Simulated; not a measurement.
# GdO2Rb, a composed functional: a self-consistent calculation at fixed positions

Program: an electronic-structure code (development build), plane waves with its own PAW datasets. The cell matches entry 1534332 of the Crystallography Open Database, at 1.043 times its volume per atom.

## Input

Lengths are in Å, energies in eV and positions fractional. Keys for the starting density, mixing and convergence are left out.

```yaml
crystal:
  lattice:
    - [3.598053, 0.0, 0.0]
    - [-1.799026, 3.116007, 0.0]
    - [-1.799026, 1.038669, 6.618744]
  atoms:
    - { symbol: Gd, position: [0.5, 0.5, 0.5] }
    - { symbol: O, position: [0.22, 0.78, 0.66] }
    - { symbol: O, position: [0.78, 0.22, 0.34] }
    - { symbol: Rb, position: [0.0, 0.0, 0.0] }
kpoints:
  mp_grid: { grid: [6, 6, 3], shift: [0.0, 0.0, 0.5] }
magnetization:
  spin_polarized: false
scf:
  occupations: { method: fermi_dirac, width: 0.0829 }
  lower_state_search: "off"
hamiltonian:
  pseudopotentials: { kind: paw }
  xc:
    exchange: { pbe: { weight: 1.0, kappa: 1.191, mu: 0.1747 } }
    correlation: { pbe: { weight: 1.0, beta: 0.0482 } }
basis:
  ecutwfc: 420
```

## Result

- Free energy: -13674.0044 eV per cell, -3418.5011 eV per atom (its zero depends on the PAW datasets)
- Energy extrapolated to zero smearing: -13673.7135 eV per cell
- Valence electrons: 39
- k-points at the start of the run: 34
- Spin: not polarised

Electrons near each atom are the smooth valence density's integral over a sphere (radii in Å: Gd 1.40, O 0.95, Rb 1.40). The spheres may overlap, only waves up to 11 Å⁻¹ are summed, and the values aren't ionic charges.

| Atom | Electrons |
|---|---|
| Gd 1 | 15.97 |
| O 2 | 5.62 |
| O 3 | 5.62 |
| Rb 4 | 7.49 |

Long-wave Fourier components of the smooth valence density, as its integral over the cell times exp(-iG·r), in electrons:

| h k l | d, Å | Re | Im |
|---|---|---|---|
| 0 0 1 | 6.619 | -14.6 | 0.00 |
| 0 0 2 | 3.309 | 11.8 | 0.00 |
| 0 1 0 | 3.078 | -4.66 | 0.00 |
| 1 0 0 | 3.078 | -4.66 | 0.00 |
| 1 -1 -1 | 3.078 | -4.66 | 0.00 |
| 0 1 1 | 2.973 | 6.12 | 0.00 |
| 1 0 -1 | 2.973 | 6.12 | 0.00 |
| 1 -1 0 | 2.973 | 6.12 | 0.00 |
| 0 1 -1 | 2.639 | 18.9 | 0.00 |
| 1 0 1 | 2.639 | 18.9 | 0.00 |
| 1 -1 -2 | 2.639 | 18.9 | 0.00 |
| 0 1 2 | 2.451 | 0.55 | 0.00 |
| 1 0 -2 | 2.451 | 0.55 | 0.00 |
| 1 -1 1 | 2.451 | 0.55 | 0.00 |

This state isn't known to be the ground state.
